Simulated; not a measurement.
# Ca2O10RbTa3, PBE: a self-consistent calculation at fixed positions

Program: an electronic-structure code (development build), plane waves with its own PAW datasets. The cell matches entry 1522042 of the Crystallography Open Database, at 1.026 times its volume per atom.

## Input

Lengths are in Å, energies in eV and positions fractional. Keys for the starting density, mixing and convergence are left out.

```yaml
crystal:
  lattice:
    - [3.88977, 0.0, 0.0]
    - [0.0, 3.88977, 0.0]
    - [0.0, 0.0, 15.170637]
  atoms:
    - { symbol: Ca, position: [0.5, 0.5, 0.146] }
    - { symbol: Ca, position: [0.5, 0.5, 0.854] }
    - { symbol: O, position: [0.0, 0.0, 0.404] }
    - { symbol: O, position: [0.0, 0.0, 0.596] }
    - { symbol: O, position: [0.0, 0.5, 0.264] }
    - { symbol: O, position: [0.5, 0.0, 0.264] }
    - { symbol: O, position: [0.0, 0.5, 0.736] }
    - { symbol: O, position: [0.5, 0.0, 0.736] }
    - { symbol: O, position: [0.0, 0.5, 0.0] }
    - { symbol: O, position: [0.5, 0.0, 0.0] }
    - { symbol: O, position: [0.0, 0.0, 0.122] }
    - { symbol: O, position: [0.0, 0.0, 0.878] }
    - { symbol: Rb, position: [0.5, 0.5, 0.5] }
    - { symbol: Ta, position: [0.0, 0.0, 0.0] }
    - { symbol: Ta, position: [0.0, 0.0, 0.2835] }
    - { symbol: Ta, position: [0.0, 0.0, 0.7165] }
kpoints:
  mp_grid: { grid: [5, 5, 2], shift: [0.0, 0.0, 0.5] }
magnetization:
  spin_polarized: false
scf:
  occupations: { method: fermi_dirac }
  lower_state_search: "off"
hamiltonian:
  pseudopotentials: { kind: paw }
  xc: pbe
basis:
  ecutwfc: 420
```

## Result

- Free energy: -42392.4496 eV per cell, -2649.5281 eV per atom (its zero depends on the PAW datasets)
- Energy extrapolated to zero smearing: -42392.4496 eV per cell
- Valence electrons: 128
- k-points at the start of the run: 6
- Spin: not polarised

Electrons near each atom are the smooth valence density's integral over a sphere (radii in Å: Ca 1.40, O 0.95, Rb 1.40, Ta 1.40). The spheres may overlap, only waves up to 11 Å⁻¹ are summed, and the values aren't ionic charges.

| Atom | Electrons |
|---|---|
| Ca 1 | 8.32 |
| Ca 2 | 8.32 |
| O 3 | 5.67 |
| O 4 | 5.67 |
| O 5 | 5.82 |
| O 6 | 5.82 |
| O 7 | 5.82 |
| O 8 | 5.82 |
| O 9 | 5.85 |
| O 10 | 5.85 |
| O 11 | 5.79 |
| O 12 | 5.79 |
| Rb 13 | 7.44 |
| Ta 14 | 12.66 |
| Ta 15 | 12.09 |
| Ta 16 | 12.09 |

Long-wave Fourier components of the smooth valence density, as its integral over the cell times exp(-iG·r), in electrons:

| h k l | d, Å | Re | Im |
|---|---|---|---|
| 0 0 1 | 15.171 | 18.9 | 0.00 |
| 0 0 2 | 7.585 | -12.8 | 0.00 |
| 0 0 3 | 5.057 | 12.4 | 0.00 |
| 0 1 0 | 3.890 | 26.4 | 0.00 |
| 1 0 0 | 3.890 | 26.4 | 0.00 |
| 0 0 4 | 3.793 | 24.1 | 0.00 |
| 0 1 1 | 3.768 | 0.96 | 0.00 |
| 0 1 -1 | 3.768 | 0.96 | 0.00 |
| 1 0 1 | 3.768 | 0.96 | 0.00 |
| 1 0 -1 | 3.768 | 0.96 | 0.00 |
| 0 1 2 | 3.461 | -3.85 | 0.00 |
| 0 1 -2 | 3.461 | -3.85 | 0.00 |
| 1 0 2 | 3.461 | -3.85 | 0.00 |
| 1 0 -2 | 3.461 | -3.85 | 0.00 |

This state isn't known to be the ground state.
